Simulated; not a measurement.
# F3CsCa, PBE: a self-consistent calculation at fixed positions

Program: an electronic-structure code (development build), plane waves with its own PAW datasets. The cell is a known structure type with other elements put in, then strained and with its atoms displaced. It was generated, and needn't be a real material.

## Input

Lengths are in Å, energies in eV and positions fractional. Keys for the starting density, mixing and convergence are left out.

```yaml
crystal:
  lattice:
    - [4.623724, -0.02251, -0.07852]
    - [-0.02251, 4.494315, -0.01479]
    - [-0.07852, -0.01479, 4.580667]
  atoms:
    - { symbol: F, position: [0.026027, 0.489338, 0.493791] }
    - { symbol: F, position: [0.515152, 0.999138, 0.497546] }
    - { symbol: F, position: [0.521429, 0.488591, 0.005083] }
    - { symbol: Cs, position: [0.955424, 0.956858, 0.009647] }
    - { symbol: Ca, position: [0.488033, 0.478733, 0.497588] }
kpoints:
  mp_grid: { grid: [4, 4, 4], shift: [0.5, 0.5, 0.0] }
magnetization:
  spin_polarized: false
scf:
  occupations: { method: fermi_dirac }
  lower_state_search: "off"
hamiltonian:
  pseudopotentials: { kind: paw }
  xc: pbe
basis:
  ecutwfc: 420
```

## Result

- Free energy: -9921.5275 eV per cell, -1984.3055 eV per atom (its zero depends on the PAW datasets)
- Energy extrapolated to zero smearing: -9921.5275 eV per cell
- Valence electrons: 40
- k-points at the start of the run: 32
- Spin: not polarised

Electrons near each atom are the smooth valence density's integral over a sphere (radii in Å: F 0.96, Cs 1.40, Ca 1.40). The spheres may overlap, only waves up to 11 Å⁻¹ are summed, and the values aren't ionic charges.

| Atom | Electrons |
|---|---|
| F 1 | 6.71 |
| F 2 | 6.72 |
| F 3 | 6.71 |
| Cs 4 | 6.71 |
| Ca 5 | 8.64 |

Long-wave Fourier components of the smooth valence density, as its integral over the cell times exp(-iG·r), in electrons:

| h k l | d, Å | Re | Im |
|---|---|---|---|
| 1 0 0 | 4.622 | -8.60 | 1.38 |
| 0 0 1 | 4.579 | -8.42 | -1.00 |
| 0 1 0 | 4.494 | -8.51 | -0.41 |
| 1 0 -1 | 3.310 | 3.74 | 2.70 |
| 1 -1 0 | 3.238 | 3.73 | 0.40 |
| 0 1 -1 | 3.218 | 3.44 | 1.44 |
| 1 1 0 | 3.206 | 3.02 | 3.73 |
| 1 0 1 | 3.199 | 3.60 | 2.49 |
| 0 1 1 | 3.196 | 3.42 | 1.85 |
| 1 -1 -1 | 2.668 | 12.4 | -2.35 |
| 1 1 -1 | 2.662 | 12.3 | -1.10 |
| 1 -1 1 | 2.620 | 12.2 | -2.51 |
| 1 1 1 | 2.592 | 12.2 | -1.28 |
| 2 0 0 | 2.311 | 18.9 | -2.23 |

This state isn't known to be the ground state.
